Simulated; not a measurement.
# Ge4Ru2Tb4, PBE: a self-consistent calculation at fixed positions

Program: an electronic-structure code (development build), plane waves with its own PAW datasets. The cell is strained, with displaced atoms. It was generated, and needn't be a real material.

## Input

Lengths are in Å, energies in eV and positions fractional. Keys for the starting density, mixing and convergence are left out.

```yaml
crystal:
  lattice:
    - [0.044741, 4.209453, 0.054855]
    - [5.33693, -2.04828, -0.065605]
    - [-0.452197, 1.984069, -8.71288]
  atoms:
    - { symbol: Ge, position: [0.150999, 0.247642, 0.946329] }
    - { symbol: Ge, position: [0.851712, 0.761515, 0.065883] }
    - { symbol: Ru, position: [0.779974, 0.416135, 0.867313] }
    - { symbol: Ru, position: [0.245348, 0.594168, 0.128717] }
    - { symbol: Tb, position: [0.32025, 0.253774, 0.600441] }
    - { symbol: Tb, position: [0.692487, 0.739788, 0.3783] }
    - { symbol: Tb, position: [0.480541, 0.845121, 0.826593] }
    - { symbol: Tb, position: [0.510661, 0.168853, 0.178853] }
    - { symbol: Ge, position: [0.005123, 0.626898, 0.625449] }
    - { symbol: Ge, position: [0.020593, 0.36489, 0.36847] }
kpoints:
  mp_grid: { grid: [5, 4, 2], shift: [0.5, 0.0, 0.5] }
magnetization:
  spin_polarized: false
scf:
  occupations: { method: fermi_dirac }
  lower_state_search: "off"
hamiltonian:
  pseudopotentials: { kind: paw }
  xc: pbe
basis:
  ecutwfc: 420
```

## Result

- Free energy: -68698.3753 eV per cell, -6869.8375 eV per atom (its zero depends on the PAW datasets)
- Energy extrapolated to zero smearing: -68696.7936 eV per cell
- Valence electrons: 164
- k-points at the start of the run: 20
- Spin: not polarised

Electrons near each atom are the smooth valence density's integral over a sphere (radii in Å: Ge 1.40, Ru 1.40, Tb 1.40). The spheres may overlap, only waves up to 11 Å⁻¹ are summed, and the values aren't ionic charges.

| Atom | Electrons |
|---|---|
| Ge 1 | 13.44 |
| Ge 2 | 13.48 |
| Ru 3 | 15.41 |
| Ru 4 | 15.50 |
| Tb 5 | 16.93 |
| Tb 6 | 16.99 |
| Tb 7 | 16.96 |
| Tb 8 | 17.00 |
| Ge 9 | 13.24 |
| Ge 10 | 13.27 |

Long-wave Fourier components of the smooth valence density, as its integral over the cell times exp(-iG·r), in electrons:

| h k l | d, Å | Re | Im |
|---|---|---|---|
| 0 0 1 | 8.741 | 15.6 | -3.14 |
| 0 1 0 | 5.353 | -23.4 | -0.48 |
| 0 1 -1 | 4.663 | 2.84 | 1.26 |
| 0 1 1 | 4.473 | 7.79 | 2.08 |
| 0 0 2 | 4.371 | 1.38 | -0.10 |
| 1 0 0 | 3.881 | -0.72 | -2.43 |
| 1 0 1 | 3.812 | 1.84 | 1.69 |
| 1 -1 0 | 3.803 | -1.16 | -0.16 |
| 1 -1 1 | 3.791 | -2.48 | -3.84 |
| 0 1 -2 | 3.466 | -4.18 | -2.83 |
| 1 0 -1 | 3.331 | -12.0 | 0.11 |
| 0 1 2 | 3.311 | -6.62 | -2.49 |
| 1 -1 -1 | 3.247 | -15.4 | 6.62 |
| 1 -1 2 | 3.224 | -4.36 | -0.21 |

This state isn't known to be the ground state.
